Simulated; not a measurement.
# Se2Ni2As6, BLYP: a self-consistent calculation at fixed positions

Program: an electronic-structure code (development build), plane waves with its own PAW datasets. The cell is a known structure type with other elements put in, at an estimated volume. It was generated, and needn't be a real material.

## Input

Lengths are in Å, energies in eV and positions fractional. Keys for the starting density, mixing and convergence are left out.

```yaml
crystal:
  lattice:
    - [4.549333, 0.0, 0.0]
    - [0.0, 7.507734, 0.0]
    - [-0.797818, 0.0, 7.098125]
  atoms:
    - { symbol: Se, position: [0.56076, 0.25, 0.32661] }
    - { symbol: Se, position: [0.43924, 0.75, 0.67339] }
    - { symbol: Ni, position: [0.0, 0.0, 0.0] }
    - { symbol: Ni, position: [0.0, 0.5, 0.0] }
    - { symbol: As, position: [0.2979, 0.0407, 0.2873] }
    - { symbol: As, position: [0.7021, 0.5407, 0.7127] }
    - { symbol: As, position: [0.7021, 0.9593, 0.7127] }
    - { symbol: As, position: [0.2979, 0.4593, 0.2873] }
    - { symbol: As, position: [0.7088, 0.25, 0.0602] }
    - { symbol: As, position: [0.2912, 0.75, 0.9398] }
kpoints:
  mp_grid: { grid: [4, 3, 3], shift: [0.5, 0.5, 0.5] }
magnetization:
  spin_polarized: false
scf:
  occupations: { method: fermi_dirac }
  lower_state_search: "off"
hamiltonian:
  pseudopotentials: { kind: paw }
  xc: blyp
basis:
  ecutwfc: 420
```

## Result

- Free energy: -51843.3372 eV per cell, -5184.3337 eV per atom (its zero depends on the PAW datasets)
- Energy extrapolated to zero smearing: -51843.2075 eV per cell
- Valence electrons: 158
- k-points at the start of the run: 12
- Spin: not polarised

Electrons near each atom are the smooth valence density's integral over a sphere (radii in Å: Se 1.40, Ni 1.38, As 1.40). The spheres may overlap, only waves up to 11 Å⁻¹ are summed, and the values aren't ionic charges.

| Atom | Electrons |
|---|---|
| Se 1 | 16.42 |
| Se 2 | 16.42 |
| Ni 3 | 17.78 |
| Ni 4 | 17.78 |
| As 5 | 14.54 |
| As 6 | 14.54 |
| As 7 | 14.54 |
| As 8 | 14.54 |
| As 9 | 14.41 |
| As 10 | 14.41 |

Long-wave Fourier components of the smooth valence density, as its integral over the cell times exp(-iG·r), in electrons:

| h k l | d, Å | Re | Im |
|---|---|---|---|
| 0 0 1 | 7.098 | 33.2 | 0.00 |
| 0 1 1 | 5.158 | -46.4 | 0.00 |
| 0 1 -1 | 5.158 | 46.4 | 0.00 |
| 1 0 0 | 4.521 | -13.8 | 0.00 |
| 1 0 -1 | 4.022 | 65.9 | 0.00 |
| 1 1 0 | 3.873 | 20.3 | 0.00 |
| 1 -1 0 | 3.873 | -20.3 | 0.00 |
| 0 2 0 | 3.754 | 22.5 | 0.00 |
| 1 0 1 | 3.634 | 11.8 | 0.00 |
| 0 0 2 | 3.549 | -7.48 | 0.00 |
| 1 1 -1 | 3.545 | -6.69 | 0.00 |
| 1 -1 -1 | 3.545 | 6.69 | 0.00 |
| 0 2 1 | 3.318 | 10.6 | 0.00 |
| 0 2 -1 | 3.318 | 10.6 | 0.00 |

This state isn't known to be the ground state.
